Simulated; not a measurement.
# Nb2Cr4, PBEsol: a self-consistent calculation at fixed positions

Program: an electronic-structure code (development build), plane waves with its own PAW datasets. The cell is strained, with displaced atoms. It was generated, and needn't be a real material.

## Input

Lengths are in Å, energies in eV and positions fractional. Keys for the starting density, mixing and convergence are left out.

```yaml
crystal:
  lattice:
    - [-0.051477, 3.464512, 3.412363]
    - [3.442534, -0.107275, 3.468162]
    - [3.42351, 3.501286, -0.088251]
  atoms:
    - { symbol: Nb, position: [0.957856, 0.0287, 0.028349] }
    - { symbol: Nb, position: [0.280505, 0.22991, 0.2571] }
    - { symbol: Cr, position: [0.628088, 0.60319, 0.599766] }
    - { symbol: Cr, position: [0.101983, 0.633872, 0.612879] }
    - { symbol: Cr, position: [0.64777, 0.618503, 0.085212] }
    - { symbol: Cr, position: [0.633962, 0.120139, 0.652966] }
kpoints:
  mp_grid: { grid: [5, 5, 5], shift: [0.5, 0.5, 0.5] }
magnetization:
  spin_polarized: false
scf:
  occupations: { method: fermi_dirac }
  lower_state_search: "off"
hamiltonian:
  pseudopotentials: { kind: paw }
  xc: pbesol
basis:
  ecutwfc: 420
```

## Result

- Free energy: -22386.9366 eV per cell, -3731.1561 eV per atom (its zero depends on the PAW datasets)
- Energy extrapolated to zero smearing: -22386.8335 eV per cell
- Valence electrons: 82
- k-points at the start of the run: 63
- Spin: not polarised

Electrons near each atom are the smooth valence density's integral over a sphere (radii in Å: Nb 1.40, Cr 1.40). The spheres may overlap, only waves up to 11 Å⁻¹ are summed, and the values aren't ionic charges.

| Atom | Electrons |
|---|---|
| Nb 1 | 11.42 |
| Nb 2 | 11.38 |
| Cr 3 | 13.97 |
| Cr 4 | 13.91 |
| Cr 5 | 13.96 |
| Cr 6 | 13.97 |

Long-wave Fourier components of the smooth valence density, as its integral over the cell times exp(-iG·r), in electrons:

| h k l | d, Å | Re | Im |
|---|---|---|---|
| 0 1 0 | 4.101 | -6.44 | 4.43 |
| 0 0 1 | 4.072 | -5.84 | 6.69 |
| 1 0 0 | 4.017 | -5.93 | 12.1 |
| 1 1 1 | 3.938 | -7.04 | -6.33 |
| 1 0 1 | 3.534 | -4.16 | 2.66 |
| 1 1 0 | 3.482 | -0.50 | 1.28 |
| 0 1 1 | 3.458 | 1.27 | -3.49 |
| 0 1 -1 | 2.533 | 11.1 | -0.31 |
| 1 -1 0 | 2.497 | 9.82 | -3.09 |
| 1 0 -1 | 2.466 | 10.4 | 3.54 |
| 1 1 2 | 2.447 | 10.7 | -9.75 |
| 1 2 1 | 2.442 | 10.7 | -0.81 |
| 2 1 1 | 2.431 | 10.3 | -7.14 |
| 1 -1 1 | 2.159 | 12.6 | -12.1 |

This state isn't known to be the ground state.
